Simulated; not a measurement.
# CsI3O11Nb2Pb2, PBE: a self-consistent calculation at fixed positions

Program: an electronic-structure code (development build), plane waves with its own PAW datasets. The cell is a stack of two films. It was generated, and needn't be a real material.

## Input

Lengths are in Å, energies in eV and positions fractional. Keys for the starting density, mixing and convergence are left out.

```yaml
crystal:
  lattice:
    - [4.699468, -0.001714, -0.007074]
    - [-0.002304, 6.296102, 0.002741]
    - [-0.020988, 0.006056, 13.926123]
  atoms:
    - { symbol: Cs, position: [0.004751, 0.403983, 0.178092] }
    - { symbol: I, position: [0.492043, 0.90543, 0.166834] }
    - { symbol: O, position: [0.090936, 0.916549, 0.172176] }
    - { symbol: O, position: [0.487042, 0.710493, 0.070124] }
    - { symbol: O, position: [0.499685, 0.115366, 0.067181] }
    - { symbol: Nb, position: [0.418242, 0.093103, 0.779094] }
    - { symbol: Nb, position: [0.911151, 0.594175, 0.600676] }
    - { symbol: Pb, position: [0.893031, 0.593071, 0.910457] }
    - { symbol: Pb, position: [0.387786, 0.086932, 0.475734] }
    - { symbol: I, position: [0.342179, 0.588049, 0.375932] }
    - { symbol: I, position: [0.856215, 0.095326, 0.327098] }
    - { symbol: O, position: [0.307441, 0.089577, 0.656343] }
    - { symbol: O, position: [0.815326, 0.600934, 0.724016] }
    - { symbol: O, position: [0.314032, 0.341821, 0.852785] }
    - { symbol: O, position: [0.793674, 0.334586, 0.539606] }
    - { symbol: O, position: [0.307299, 0.848163, 0.848909] }
    - { symbol: O, position: [0.792978, 0.827147, 0.545962] }
    - { symbol: O, position: [0.789749, 0.115822, 0.782828] }
    - { symbol: O, position: [0.30004, 0.582101, 0.600993] }
kpoints:
  mp_grid: { grid: [4, 3, 2], shift: [0.5, 0.0, 0.5] }
magnetization:
  spin_polarized: false
scf:
  occupations: { method: fermi_dirac }
  lower_state_search: "off"
hamiltonian:
  pseudopotentials: { kind: paw }
  xc: pbe
basis:
  ecutwfc: 420
```

## Result

- Free energy: -67358.9602 eV per cell, -3545.2084 eV per atom (its zero depends on the PAW datasets)
- Energy extrapolated to zero smearing: -67358.6203 eV per cell
- Valence electrons: 180
- k-points at the start of the run: 12
- Spin: not polarised

Electrons near each atom are the smooth valence density's integral over a sphere (radii in Å: Cs 1.40, I 1.40, O 0.95, Nb 1.40, Pb 1.40). The spheres may overlap, only waves up to 11 Å⁻¹ are summed, and the values aren't ionic charges.

| Atom | Electrons |
|---|---|
| Cs 1 | 6.77 |
| I 2 | 15.74 |
| O 3 | 5.63 |
| O 4 | 5.66 |
| O 5 | 5.54 |
| Nb 6 | 12.69 |
| Nb 7 | 12.93 |
| Pb 8 | 11.60 |
| Pb 9 | 11.73 |
| I 10 | 15.05 |
| I 11 | 15.15 |
| O 12 | 5.65 |
| O 13 | 5.65 |
| O 14 | 5.52 |
| O 15 | 5.54 |
| O 16 | 5.55 |
| O 17 | 5.71 |
| O 18 | 5.66 |
| O 19 | 5.57 |

Long-wave Fourier components of the smooth valence density, as its integral over the cell times exp(-iG·r), in electrons:

| h k l | d, Å | Re | Im |
|---|---|---|---|
| 0 0 1 | 13.926 | -16.0 | -0.48 |
| 0 0 2 | 6.963 | -11.1 | -1.72 |
| 0 1 0 | 6.296 | 13.7 | 8.08 |
| 0 1 1 | 5.739 | 9.97 | -8.00 |
| 0 1 -1 | 5.735 | 1.88 | 21.5 |
| 1 0 0 | 4.699 | -14.1 | -4.44 |
| 0 1 2 | 4.672 | -4.94 | 2.27 |
| 0 1 -2 | 4.668 | -30.6 | 13.1 |
| 0 0 3 | 4.642 | -21.4 | -2.05 |
| 1 0 -1 | 4.457 | -4.59 | -6.11 |
| 1 0 1 | 4.449 | -9.00 | 4.11 |
| 1 0 -2 | 3.901 | -10.4 | -2.50 |
| 1 0 2 | 3.890 | 1.77 | 4.05 |
| 1 -1 0 | 3.767 | -26.6 | -3.14 |

This state isn't known to be the ground state.
